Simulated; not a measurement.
# F6KYCs2, r2SCANh: a self-consistent calculation at fixed positions

Program: an electronic-structure code (development build), plane waves with its own PAW datasets. The cell is strained, with displaced atoms. It was generated, and needn't be a real material.

## Input

Lengths are in Å, energies in eV and positions fractional. Keys for the starting density, mixing and convergence are left out.

```yaml
crystal:
  lattice:
    - [0.03798, 4.801371, 4.918568]
    - [4.862232, 0.008961, 4.947587]
    - [4.86635, 4.834508, 0.004843]
  atoms:
    - { symbol: F, position: [0.78898, 0.219825, 0.243904] }
    - { symbol: F, position: [0.231788, 0.776404, 0.219572] }
    - { symbol: F, position: [0.202161, 0.775287, 0.777136] }
    - { symbol: F, position: [0.764411, 0.223968, 0.779828] }
    - { symbol: F, position: [0.220413, 0.218186, 0.791099] }
    - { symbol: F, position: [0.774936, 0.785443, 0.218041] }
    - { symbol: K, position: [0.482328, 0.488166, 0.523798] }
    - { symbol: "Y", position: [0.996233, 0.013968, 0.995225] }
    - { symbol: Cs, position: [0.271169, 0.245311, 0.265155] }
    - { symbol: Cs, position: [0.743695, 0.755573, 0.73481] }
kpoints:
  mp_grid: { grid: [2, 2, 2], shift: [0, 0, 0] }
magnetization:
  spin_polarized: false
scf:
  occupations: { method: fermi_dirac }
hamiltonian:
  pseudopotentials: { kind: paw }
  xc: r2scanh
basis:
  ecutwfc: 500
```

## Result

The hybrid ran on the mesh above. Its free energy and density were then corrected to a 3×3×3 mesh, by adding the change that an r2SCAN run showed between the two meshes.

- Free energy: -21649.8121 eV per cell, -2164.9812 eV per atom (its zero depends on the PAW datasets)
- Valence electrons: 80
- k-points at the start of the run: 8
- Spin: not polarised

Electrons near each atom are the smooth valence density's integral over a sphere (radii in Å: F 0.96, K 1.40, Y 1.40, Cs 1.40). The spheres may overlap, only waves up to 11 Å⁻¹ are summed, and the values aren't ionic charges.

| Atom | Electrons |
|---|---|
| F 1 | 6.73 |
| F 2 | 6.73 |
| F 3 | 6.73 |
| F 4 | 6.75 |
| F 5 | 6.76 |
| F 6 | 6.73 |
| K 7 | 7.85 |
| Y 8 | 8.99 |
| Cs 9 | 6.66 |
| Cs 10 | 6.66 |

Long-wave Fourier components of the smooth valence density, as its integral over the cell times exp(-iG·r), in electrons:

| h k l | d, Å | Re | Im |
|---|---|---|---|
| 1 1 1 | 5.635 | 6.64 | -0.65 |
| 0 0 1 | 5.628 | 6.86 | 1.09 |
| 0 1 0 | 5.620 | 8.74 | -1.19 |
| 1 0 0 | 5.576 | 7.24 | -0.39 |
| 1 1 0 | 4.931 | 17.3 | 2.03 |
| 0 1 1 | 4.845 | 17.0 | -0.79 |
| 1 0 1 | 4.813 | 17.0 | -0.21 |
| 1 2 1 | 3.468 | 8.31 | 0.14 |
| 0 1 -1 | 3.453 | 8.98 | 1.37 |
| 1 0 -1 | 3.444 | 8.96 | -0.33 |
| 2 1 1 | 3.436 | 7.53 | -0.05 |
| 1 1 2 | 3.430 | 7.67 | -0.79 |
| 1 -1 0 | 3.400 | 8.64 | 0.57 |
| 1 2 0 | 2.969 | -2.47 | -1.97 |

This state isn't known to be the ground state.
